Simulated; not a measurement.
# AsICa2AuIn2, PBEsol: a self-consistent calculation at fixed positions

Program: an electronic-structure code (development build), plane waves with its own PAW datasets. The cell is a stack of two films. It was generated, and needn't be a real material.

## Input

Lengths are in Å, energies in eV and positions fractional. Keys for the starting density, mixing and convergence are left out.

```yaml
crystal:
  lattice:
    - [4.153841, -0.047061, -0.006724]
    - [2.027339, -3.685537, 0.002098]
    - [-0.021763, -0.019586, 13.822277]
  atoms:
    - { symbol: As, position: [0.864551, 0.334249, 0.388001] }
    - { symbol: I, position: [0.509757, 0.037579, 0.106317] }
    - { symbol: Ca, position: [0.508141, 0.999312, 0.515964] }
    - { symbol: Ca, position: [0.179045, 0.657887, 0.260207] }
    - { symbol: Au, position: [0.729924, 0.33026, 0.910209] }
    - { symbol: In, position: [0.458649, 0.034065, 0.812091] }
    - { symbol: In, position: [0.068638, 0.629916, 0.672999] }
kpoints:
  mp_grid: { grid: [5, 5, 2], shift: [0.0, 0.0, 0.5] }
magnetization:
  spin_polarized: false
scf:
  occupations: { method: fermi_dirac }
  lower_state_search: "off"
hamiltonian:
  pseudopotentials: { kind: paw }
  xc: pbesol
basis:
  ecutwfc: 420
```

## Result

- Free energy: -39893.9365 eV per cell, -5699.1338 eV per atom (its zero depends on the PAW datasets)
- Energy extrapolated to zero smearing: -39893.8630 eV per cell
- Valence electrons: 97
- k-points at the start of the run: 25
- Spin: not polarised

Electrons near each atom are the smooth valence density's integral over a sphere (radii in Å: As 1.40, I 1.40, Ca 1.40, Au 1.40, In 1.40). The spheres may overlap, only waves up to 11 Å⁻¹ are summed, and the values aren't ionic charges.

| Atom | Electrons |
|---|---|
| As 1 | 14.03 |
| I 2 | 15.09 |
| Ca 3 | 8.44 |
| Ca 4 | 8.41 |
| Au 5 | 17.79 |
| In 6 | 11.53 |
| In 7 | 11.42 |

Long-wave Fourier components of the smooth valence density, as its integral over the cell times exp(-iG·r), in electrons:

| h k l | d, Å | Re | Im |
|---|---|---|---|
| 0 0 1 | 13.822 | 6.19 | 4.31 |
| 0 0 2 | 6.911 | -1.59 | 12.5 |
| 0 0 3 | 4.607 | -5.96 | -3.44 |
| 0 1 0 | 3.662 | 4.62 | -14.5 |
| 1 0 0 | 3.617 | -10.0 | 11.3 |
| 1 1 0 | 3.610 | -9.58 | 1.40 |
| 0 1 1 | 3.543 | 7.31 | -8.65 |
| 0 1 -1 | 3.538 | 7.69 | -8.45 |
| 1 0 -1 | 3.503 | -14.8 | 8.75 |
| 1 0 1 | 3.495 | -18.3 | 3.42 |
| 1 1 -1 | 3.494 | 6.80 | 5.07 |
| 1 1 1 | 3.492 | -0.35 | -0.99 |
| 0 0 4 | 3.455 | -20.2 | 3.99 |
| 0 1 2 | 3.240 | 27.4 | -26.2 |

This state isn't known to be the ground state.
